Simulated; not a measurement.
# CaB6, ωPBEh: a self-consistent calculation at fixed positions

Program: an electronic-structure code (development build), plane waves with its own PAW datasets. The cell is strained, with displaced atoms. It was generated, and needn't be a real material.

## Input

Lengths are in Å, energies in eV and positions fractional. Keys for the starting density, mixing and convergence are left out.

```yaml
crystal:
  lattice:
    - [4.160176, -0.01169, -0.1074]
    - [-0.01169, 4.105674, -0.023644]
    - [-0.1074, -0.023644, 4.277673]
  atoms:
    - { symbol: Ca, position: [0.010665, 0.008564, 0.001695] }
    - { symbol: B, position: [0.498359, 0.493957, 0.196728] }
    - { symbol: B, position: [0.508151, 0.499591, 0.802857] }
    - { symbol: B, position: [0.199236, 0.514057, 0.498812] }
    - { symbol: B, position: [0.798849, 0.508456, 0.498134] }
    - { symbol: B, position: [0.498216, 0.205501, 0.498364] }
    - { symbol: B, position: [0.496414, 0.79905, 0.502364] }
kpoints:
  mp_grid: { grid: [3, 3, 3], shift: [0, 0, 0] }
magnetization:
  spin_polarized: false
scf:
  occupations: { method: fermi_dirac }
hamiltonian:
  pseudopotentials: { kind: paw }
  xc: wpbeh
basis:
  ecutwfc: 420
```

## Result

The hybrid ran on the mesh above. Its free energy and density were then corrected to a 4×5×4 mesh, by adding the change that a PBE run showed between the two meshes.

- Free energy: -2757.9619 eV per cell, -393.9946 eV per atom (its zero depends on the PAW datasets)
- Valence electrons: 28
- k-points at the start of the run: 14
- Spin: not polarised

Electrons near each atom are the smooth valence density's integral over a sphere (radii in Å: Ca 1.40, B 1.15). The spheres may overlap, only waves up to 11 Å⁻¹ are summed, and the values aren't ionic charges.

| Atom | Electrons |
|---|---|
| Ca 1 | 8.30 |
| B 2 | 3.45 |
| B 3 | 3.44 |
| B 4 | 3.53 |
| B 5 | 3.54 |
| B 6 | 3.55 |
| B 7 | 3.59 |

Long-wave Fourier components of the smooth valence density, as its integral over the cell times exp(-iG·r), in electrons:

| h k l | d, Å | Re | Im |
|---|---|---|---|
| 0 0 1 | 4.273 | -0.02 | -0.11 |
| 1 0 0 | 4.156 | -0.02 | -0.45 |
| 0 1 0 | 4.105 | -0.03 | -0.19 |
| 1 0 -1 | 3.058 | 6.80 | -0.24 |
| 0 1 -1 | 2.978 | 6.64 | -0.50 |
| 0 1 1 | 2.944 | 6.40 | -0.55 |
| 1 -1 0 | 2.930 | 6.43 | -0.30 |
| 1 1 0 | 2.912 | 6.46 | -0.60 |
| 1 0 1 | 2.906 | 6.27 | -0.37 |
| 1 1 -1 | 2.457 | 6.39 | -0.55 |
| 1 -1 -1 | 2.448 | 6.61 | 0.03 |
| 1 -1 1 | 2.386 | 6.31 | -0.07 |
| 1 1 1 | 2.359 | 6.17 | -0.60 |
| 0 0 2 | 2.137 | 5.54 | -0.06 |

This state isn't known to be the ground state.
